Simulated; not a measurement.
# HfF6K2, a composed functional: a self-consistent calculation at fixed positions

Program: an electronic-structure code (development build), plane waves with its own PAW datasets. The cell is a known structure type with other elements put in, at an estimated volume. It was generated, and needn't be a real material.

## Input

Lengths are in Å, energies in eV and positions fractional. Keys for the starting density, mixing and convergence are left out.

```yaml
crystal:
  lattice:
    - [5.927229, 0.0, 0.0]
    - [-2.963614, 5.133131, 0.0]
    - [0.0, 0.0, 4.652691]
  atoms:
    - { symbol: Hf, position: [0.0, 0.0, 0.0] }
    - { symbol: F, position: [0.167, 0.833, 0.206] }
    - { symbol: F, position: [0.167, 0.334, 0.206] }
    - { symbol: F, position: [0.666, 0.833, 0.206] }
    - { symbol: F, position: [0.833, 0.167, 0.794] }
    - { symbol: F, position: [0.334, 0.167, 0.794] }
    - { symbol: F, position: [0.833, 0.666, 0.794] }
    - { symbol: K, position: [0.3333, 0.6667, 0.691] }
    - { symbol: K, position: [0.6667, 0.3333, 0.309] }
kpoints:
  mp_grid: { grid: [4, 4, 4], shift: [0.0, 0.0, 0.0] }
magnetization:
  spin_polarized: false
scf:
  occupations: { method: gaussian, width: 0.025 }
  lower_state_search: "off"
hamiltonian:
  pseudopotentials: { kind: paw }
  xc: { exchange: { slater: 0.86, pbe: 0.14 }, correlation: pbe }
basis:
  ecutwfc: 420
```

## Result

- Free energy: -23147.7212 eV per cell, -2571.9690 eV per atom (its zero depends on the PAW datasets)
- Energy extrapolated to zero smearing: -23147.7212 eV per cell
- Valence electrons: 86
- k-points at the start of the run: 24
- Spin: not polarised

Electrons near each atom are the smooth valence density's integral over a sphere (radii in Å: Hf 1.40, F 0.96, K 1.40). The spheres may overlap, only waves up to 11 Å⁻¹ are summed, and the values aren't ionic charges.

| Atom | Electrons |
|---|---|
| Hf 1 | 24.96 |
| F 2 | 6.71 |
| F 3 | 6.71 |
| F 4 | 6.71 |
| F 5 | 6.71 |
| F 6 | 6.71 |
| F 7 | 6.71 |
| K 8 | 7.80 |
| K 9 | 7.80 |

Long-wave Fourier components of the smooth valence density, as the integral over the cell of the density times exp(-iG·r), in electrons:

| h k l | d, Å | Re | Im |
|---|---|---|---|
| 1 0 0 | 5.133 | 21.3 | 0.00 |
| 0 1 0 | 5.133 | 21.3 | 0.00 |
| 1 -1 0 | 5.133 | 21.3 | 0.00 |
| 0 0 1 | 4.653 | 26.9 | 0.00 |
| 0 1 1 | 3.447 | 23.1 | 0.00 |
| 0 1 -1 | 3.447 | 21.7 | 0.00 |
| 1 0 1 | 3.447 | 21.7 | 0.00 |
| 1 0 -1 | 3.447 | 23.1 | 0.00 |
| 1 -1 1 | 3.447 | 23.1 | 0.00 |
| 1 -1 -1 | 3.447 | 21.7 | 0.00 |
| 1 1 0 | 2.964 | 16.2 | 0.00 |
| 2 -1 0 | 2.964 | 16.2 | 0.00 |
| 1 -2 0 | 2.964 | 16.2 | 0.00 |
| 2 0 0 | 2.567 | -3.72 | 0.00 |

This state isn't known to be the ground state.
